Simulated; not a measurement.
# Si2Hf2Se2, a composed functional: a self-consistent calculation at fixed positions

Program: an electronic-structure code (development build), plane waves with its own PAW datasets. The cell is a known structure type with other elements put in, at an estimated volume. It was generated, and needn't be a real material.

## Input

Lengths are in Å, energies in eV and positions fractional. Keys for the starting density, mixing and convergence are left out.

```yaml
crystal:
  lattice:
    - [3.680411, 0.0, 0.0]
    - [0.0, 3.680411, 0.0]
    - [0.0, 0.0, 8.094865]
  atoms:
    - { symbol: Si, position: [0.0, 0.0, 0.0] }
    - { symbol: Si, position: [0.5, 0.5, 0.0] }
    - { symbol: Hf, position: [0.0, 0.5, 0.275] }
    - { symbol: Hf, position: [0.5, 0.0, 0.725] }
    - { symbol: Se, position: [0.0, 0.5, 0.617] }
    - { symbol: Se, position: [0.5, 0.0, 0.383] }
kpoints:
  mp_grid: { grid: [5, 5, 3], shift: [0.5, 0.5, 0.0] }
magnetization:
  spin_polarized: false
scf:
  occupations: { method: fermi_dirac, width: 0.0299 }
  lower_state_search: "off"
hamiltonian:
  pseudopotentials: { kind: paw }
  xc: { exchange: { rpw86: 0.44, rpbe: 0.56 }, correlation: pbe }
basis:
  ecutwfc: 420
```

## Result

- Free energy: -43784.2937 eV per cell, -7297.3823 eV per atom (its zero depends on the PAW datasets)
- Energy extrapolated to zero smearing: -43784.2888 eV per cell
- Valence electrons: 92
- k-points at the start of the run: 12
- Spin: not polarised

Electrons near each atom are the smooth valence density's integral over a sphere (radii in Å: Si 1.40, Hf 1.40, Se 1.40). The spheres may overlap, only waves up to 11 Å⁻¹ are summed, and the values aren't ionic charges.

| Atom | Electrons |
|---|---|
| Si 1 | 3.42 |
| Si 2 | 3.42 |
| Hf 3 | 23.97 |
| Hf 4 | 23.97 |
| Se 5 | 15.30 |
| Se 6 | 15.30 |

Long-wave Fourier components of the smooth valence density, as its integral over the cell times exp(-iG·r), in electrons:

| h k l | d, Å | Re | Im |
|---|---|---|---|
| 0 0 1 | 8.095 | -23.1 | 0.00 |
| 0 0 2 | 4.047 | -32.2 | 0.00 |
| 0 1 1 | 3.350 | 0.00 | 21.1 |
| 0 1 -1 | 3.350 | 0.00 | -21.1 |
| 1 0 1 | 3.350 | 0.00 | -21.1 |
| 1 0 -1 | 3.350 | 0.00 | 21.1 |
| 0 1 2 | 2.723 | 0.00 | 10.4 |
| 0 1 -2 | 2.723 | 0.00 | -10.4 |
| 1 0 2 | 2.723 | 0.00 | -10.4 |
| 1 0 -2 | 2.723 | 0.00 | 10.4 |
| 0 0 3 | 2.698 | 27.9 | 0.00 |
| 1 1 0 | 2.602 | -49.8 | 0.00 |
| 1 -1 0 | 2.602 | -49.8 | 0.00 |
| 1 1 1 | 2.478 | 19.9 | 0.00 |

This state isn't known to be the ground state.
